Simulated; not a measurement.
# Pt5I2Pb, r2SCAN: a self-consistent calculation at fixed positions

Program: an electronic-structure code (development build), plane waves with its own PAW datasets. The cell is a known structure type with other elements put in, at an estimated volume. It was generated, and needn't be a real material.

## Input

Lengths are in Å, energies in eV and positions fractional. Keys for the starting density, mixing and convergence are left out.

```yaml
crystal:
  lattice:
    - [0.0, 4.211763, 0.0]
    - [4.211763, 0.0, 0.0]
    - [2.105882, 2.105882, -10.165088]
  atoms:
    - { symbol: Pt, position: [0.0, 0.0, 0.0] }
    - { symbol: I, position: [0.18277, 0.18277, 0.63446] }
    - { symbol: I, position: [0.81723, 0.81723, 0.36554] }
    - { symbol: Pt, position: [0.58894, 0.08894, 0.82212] }
    - { symbol: Pt, position: [0.08894, 0.58894, 0.82212] }
    - { symbol: Pt, position: [0.41106, 0.91106, 0.17788] }
    - { symbol: Pt, position: [0.91106, 0.41106, 0.17788] }
    - { symbol: Pb, position: [0.5, 0.5, 0.0] }
kpoints:
  mp_grid: { grid: [5, 5, 2], shift: [0.5, 0.5, 0.5] }
magnetization:
  spin_polarized: false
scf:
  occupations: { method: fermi_dirac }
  lower_state_search: "off"
hamiltonian:
  pseudopotentials: { kind: paw }
  xc: r2scan
basis:
  ecutwfc: 500
```

## Result

- Free energy: -89660.1916 eV per cell, -11207.5240 eV per atom (its zero depends on the PAW datasets)
- Energy extrapolated to zero smearing: -89660.1144 eV per cell
- Valence electrons: 138
- k-points at the start of the run: 15
- Spin: not polarised

Electrons near each atom are the smooth valence density's integral over a sphere (radii in Å: Pt 1.40, I 1.40, Pb 1.40). The spheres may overlap, only waves up to 11 Å⁻¹ are summed, and the values aren't ionic charges.

| Atom | Electrons |
|---|---|
| Pt 1 | 17.11 |
| I 2 | 15.07 |
| I 3 | 15.07 |
| Pt 4 | 17.01 |
| Pt 5 | 17.01 |
| Pt 6 | 17.01 |
| Pt 7 | 17.01 |
| Pb 8 | 12.24 |

Long-wave Fourier components of the smooth valence density, as its integral over the cell times exp(-iG·r), in electrons:

| h k l | d, Å | Re | Im |
|---|---|---|---|
| 0 0 1 | 10.165 | 38.9 | 0.00 |
| 0 0 2 | 5.082 | -14.3 | 0.00 |
| 0 1 1 | 4.124 | 14.2 | 0.00 |
| 1 0 1 | 4.124 | 14.2 | 0.00 |
| 0 1 0 | 4.124 | 14.2 | 0.00 |
| 1 0 0 | 4.124 | 14.2 | 0.00 |
| 0 1 2 | 3.577 | -18.1 | 0.00 |
| 0 1 -1 | 3.577 | -18.1 | 0.00 |
| 1 0 2 | 3.577 | -18.1 | 0.00 |
| 1 0 -1 | 3.577 | -18.1 | 0.00 |
| 0 0 3 | 3.388 | -8.50 | 0.00 |
| 1 1 1 | 2.978 | -5.10 | 0.00 |
| 1 -1 0 | 2.978 | -5.10 | 0.00 |
| 0 1 3 | 2.925 | 20.3 | 0.00 |

This state isn't known to be the ground state.
